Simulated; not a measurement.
# K2H8Al2, PBEsol: a self-consistent calculation at fixed positions

Program: an electronic-structure code (development build), plane waves with its own PAW datasets. The cell matches entry 1533793 of the Crystallography Open Database, at 1.027 times its volume per atom.

## Input

Lengths are in Å, energies in eV and positions fractional. Keys for the starting density, mixing and convergence are left out.

```yaml
crystal:
  lattice:
    - [-2.7452878, 2.7452878, 6.38700641]
    - [2.7452878, -2.7452878, 6.38700641]
    - [2.7452878, 2.7452878, -6.38700641]
  atoms:
    - { symbol: K, position: [0.375, 0.125, 0.25] }
    - { symbol: K, position: [0.625, 0.875, 0.75] }
    - { symbol: H, position: [0.8952, 0.7999, 0.6133] }
    - { symbol: H, position: [0.2999, 0.1866, 0.9047] }
    - { symbol: H, position: [0.6866, 0.2819, 0.8867] }
    - { symbol: H, position: [0.7819, 0.3952, 0.5953] }
    - { symbol: H, position: [0.1048, 0.2001, 0.3867] }
    - { symbol: H, position: [0.7001, 0.8134, 0.0953] }
    - { symbol: H, position: [0.3134, 0.7181, 0.1133] }
    - { symbol: H, position: [0.2181, 0.6048, 0.4047] }
    - { symbol: Al, position: [0.875, 0.625, 0.25] }
    - { symbol: Al, position: [0.125, 0.375, 0.75] }
kpoints:
  mp_grid: { grid: [4, 4, 5], shift: [0.5, 0.5, 0.0] }
magnetization:
  spin_polarized: false
scf:
  occupations: { method: gaussian, width: 0.0934 }
  lower_state_search: "off"
hamiltonian:
  pseudopotentials: { kind: paw }
  xc: pbesol
basis:
  ecutwfc: 420
```

## Result

- Free energy: -4206.5253 eV per cell, -350.5438 eV per atom (its zero depends on the PAW datasets)
- Energy extrapolated to zero smearing: -4206.5253 eV per cell
- Valence electrons: 32
- k-points at the start of the run: 40
- Spin: not polarised

Electrons near each atom are the smooth valence density's integral over a sphere (radii in Å: K 1.40, H 0.66, Al 1.40). The spheres may overlap, only waves up to 11 Å⁻¹ are summed, and the values aren't ionic charges.

| Atom | Electrons |
|---|---|
| K 1 | 7.84 |
| K 2 | 7.84 |
| H 3 | 0.61 |
| H 4 | 0.61 |
| H 5 | 0.61 |
| H 6 | 0.61 |
| H 7 | 0.61 |
| H 8 | 0.61 |
| H 9 | 0.61 |
| H 10 | 0.61 |
| Al 11 | 1.88 |
| Al 12 | 1.88 |

Long-wave Fourier components of the smooth valence density, as its integral over the cell times exp(-iG·r), in electrons:

| h k l | d, Å | Re | Im |
|---|---|---|---|
| 0 1 0 | 5.044 | 7.07 | 0.00 |
| 0 1 -1 | 5.044 | 7.07 | 0.00 |
| 1 0 0 | 5.044 | -7.07 | 0.00 |
| 1 0 -1 | 5.044 | 7.07 | 0.00 |
| 1 2 -2 | 3.365 | 5.01 | 0.00 |
| 1 2 -1 | 3.365 | -5.01 | 0.00 |
| 2 1 -2 | 3.365 | -5.01 | 0.00 |
| 2 1 -1 | 3.365 | -5.01 | 0.00 |
| 0 2 -1 | 3.318 | 12.1 | 0.00 |
| 1 1 0 | 3.318 | -12.1 | 0.00 |
| 1 1 -2 | 3.318 | 12.1 | 0.00 |
| 2 0 -1 | 3.318 | -12.1 | 0.00 |
| 2 2 -2 | 3.193 | -8.70 | 0.00 |
| 1 -1 1 | 2.745 | -7.81 | 0.00 |

This state isn't known to be the ground state.
